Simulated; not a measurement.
# BPd3Sm, RPBE with spin-orbit coupling: a self-consistent calculation at fixed positions

Program: an electronic-structure code (development build), plane waves with its own PAW datasets. The cell is a known structure type with other elements put in, at an estimated volume. It was generated, and needn't be a real material.

## Input

Lengths are in Å, energies in eV and positions fractional. Keys for the starting density, mixing and convergence are left out.

```yaml
crystal:
  lattice:
    - [4.131837, 0.0, 0.0]
    - [0.0, 4.131837, 0.0]
    - [0.0, 0.0, 4.131837]
  atoms:
    - { symbol: B, position: [0.5, 0.5, 0.5] }
    - { symbol: Pd, position: [0.0, 0.5, 0.5], spin: 1, spin_axis: [0.0, 0.0, 1.0] }
    - { symbol: Pd, position: [0.5, 0.0, 0.5], spin: 1, spin_axis: [0.0, 0.0, 1.0] }
    - { symbol: Pd, position: [0.5, 0.5, 0.0], spin: 1, spin_axis: [0.0, 0.0, 1.0] }
    - { symbol: Sm, position: [0.0, 0.0, 0.0], spin: 5, spin_axis: [0.0, 0.0, 1.0] }
kpoints:
  mp_grid: { grid: [4, 4, 4], shift: [0.5, 0.5, 0.5] }
magnetization:
  noncollinear: true
  spin_orbit: true
scf:
  occupations: { method: fermi_dirac }
hamiltonian:
  pseudopotentials: { kind: paw_fr }
  xc: rpbe
basis:
  ecutwfc: 420
```

## Result

- Free energy: -29369.9511 eV per cell, -5873.9902 eV per atom (its zero depends on the PAW datasets)
- Energy extrapolated to zero smearing: -29369.7951 eV per cell
- Valence electrons: 73
- k-points at the start of the run: 6
- Spin: spinor wavefunctions
- Total spin moment of the cell: about (0.0, 0.0, 5.7) μB

Electrons near each atom are the smooth valence density's integral over a sphere (radii in Å: B 1.15, Pd 1.40, Sm 1.40). The spheres may overlap, only waves up to 11 Å⁻¹ are summed, and the values aren't ionic charges. The spin moments are the program's own, under a smooth weight round each atom that overlaps its neighbours', so an atom can show some of a neighbour's spin and they needn't add up to the total.

| Atom | Electrons | Spin moment (x, y, z), μB |
|---|---|---|
| B 1 | 3.50 | 0.00, 0.00, 0.02 |
| Pd 2 | 17.71 | 0.00, 0.00, 0.02 |
| Pd 3 | 17.71 | 0.00, 0.00, 0.02 |
| Pd 4 | 17.71 | 0.00, 0.00, 0.02 |
| Sm 5 | 13.95 | 0.00, 0.00, 5.16 |

Long-wave Fourier components of the smooth valence density, as its integral over the cell times exp(-iG·r), in electrons:

| h k l | d, Å | Re | Im |
|---|---|---|---|
| 0 0 1 | 4.132 | -4.90 | 0.00 |
| 0 1 0 | 4.132 | -4.90 | 0.00 |
| 1 0 0 | 4.132 | -4.90 | 0.00 |
| 0 1 1 | 2.922 | -1.58 | 0.00 |
| 0 1 -1 | 2.922 | -1.58 | 0.00 |
| 1 0 1 | 2.922 | -1.58 | 0.00 |
| 1 0 -1 | 2.922 | -1.58 | 0.00 |
| 1 1 0 | 2.922 | -1.58 | 0.00 |
| 1 -1 0 | 2.922 | -1.58 | 0.00 |
| 1 1 1 | 2.385 | 33.8 | 0.00 |
| 1 1 -1 | 2.385 | 33.8 | 0.00 |
| 1 -1 1 | 2.385 | 33.8 | 0.00 |
| 1 -1 -1 | 2.385 | 33.8 | 0.00 |
| 0 0 2 | 2.066 | 29.2 | 0.00 |

This state isn't known to be the ground state. An open f shell has many self-consistent states, and a run often ends in a higher one.
